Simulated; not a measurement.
# Zn6W4, r2SCAN: a self-consistent calculation at fixed positions

Program: an electronic-structure code (development build), plane waves with its own PAW datasets. The cell is a known structure type with other elements put in, then strained and with its atoms displaced. It was generated, and needn't be a real material.

## Input

Lengths are in Å, energies in eV and positions fractional. Keys for the starting density, mixing and convergence are left out.

```yaml
crystal:
  lattice:
    - [5.526955, -0.062305, 0.035739]
    - [-0.062305, 5.653486, -0.07495]
    - [0.035739, -0.07495, 5.467825]
  atoms:
    - { symbol: Zn, position: [0.981797, 0.472107, 0.503436] }
    - { symbol: Zn, position: [0.97354, 0.48357, 0.025235] }
    - { symbol: Zn, position: [0.513485, 0.997136, 0.472982] }
    - { symbol: Zn, position: [0.995845, 0.025252, 0.516543] }
    - { symbol: Zn, position: [0.518292, 0.018142, 0.981653] }
    - { symbol: Zn, position: [0.487366, 0.50435, 0.003274] }
    - { symbol: W, position: [0.277855, 0.243919, 0.262639] }
    - { symbol: W, position: [0.239376, 0.732178, 0.754203] }
    - { symbol: W, position: [0.768605, 0.73577, 0.233236] }
    - { symbol: W, position: [0.756323, 0.269847, 0.750718] }
kpoints:
  mp_grid: { grid: [3, 3, 4], shift: [0.5, 0.5, 0.5] }
magnetization:
  spin_polarized: false
scf:
  occupations: { method: gaussian, width: 0.0178 }
  lower_state_search: "off"
hamiltonian:
  pseudopotentials: { kind: paw }
  xc: r2scan
basis:
  ecutwfc: 500
```

## Result

- Free energy: -61521.6715 eV per cell, -6152.1672 eV per atom (its zero depends on the PAW datasets)
- Energy extrapolated to zero smearing: -61521.6707 eV per cell
- Valence electrons: 128
- k-points at the start of the run: 18
- Spin: not polarised

Electrons near each atom are the smooth valence density's integral over a sphere (radii in Å: Zn 1.40, W 1.40). The spheres may overlap, only waves up to 11 Å⁻¹ are summed, and the values aren't ionic charges.

| Atom | Electrons |
|---|---|
| Zn 1 | 12.35 |
| Zn 2 | 12.46 |
| Zn 3 | 12.02 |
| Zn 4 | 12.04 |
| Zn 5 | 12.01 |
| Zn 6 | 12.21 |
| W 7 | 12.56 |
| W 8 | 12.34 |
| W 9 | 12.63 |
| W 10 | 12.88 |

Long-wave Fourier components of the smooth valence density, as its integral over the cell times exp(-iG·r), in electrons:

| h k l | d, Å | Re | Im |
|---|---|---|---|
| 0 1 0 | 5.651 | -3.28 | -5.44 |
| 1 0 0 | 5.526 | 0.48 | 4.67 |
| 0 0 1 | 5.466 | 0.65 | -1.04 |
| 1 -1 0 | 3.995 | -19.7 | -0.59 |
| 0 1 -1 | 3.982 | -19.4 | 2.97 |
| 1 0 1 | 3.911 | -18.8 | 3.24 |
| 1 1 0 | 3.908 | -18.3 | -1.61 |
| 0 1 1 | 3.877 | -18.7 | 3.35 |
| 1 0 -1 | 3.862 | -19.0 | -0.73 |
| 1 -1 1 | 3.269 | -3.05 | -31.7 |
| 1 1 -1 | 3.194 | -0.51 | -29.9 |
| 1 -1 -1 | 3.183 | 3.17 | 25.5 |
| 1 1 1 | 3.165 | 1.19 | 35.9 |
| 0 2 0 | 2.825 | 20.9 | -1.73 |

This state isn't known to be the ground state.
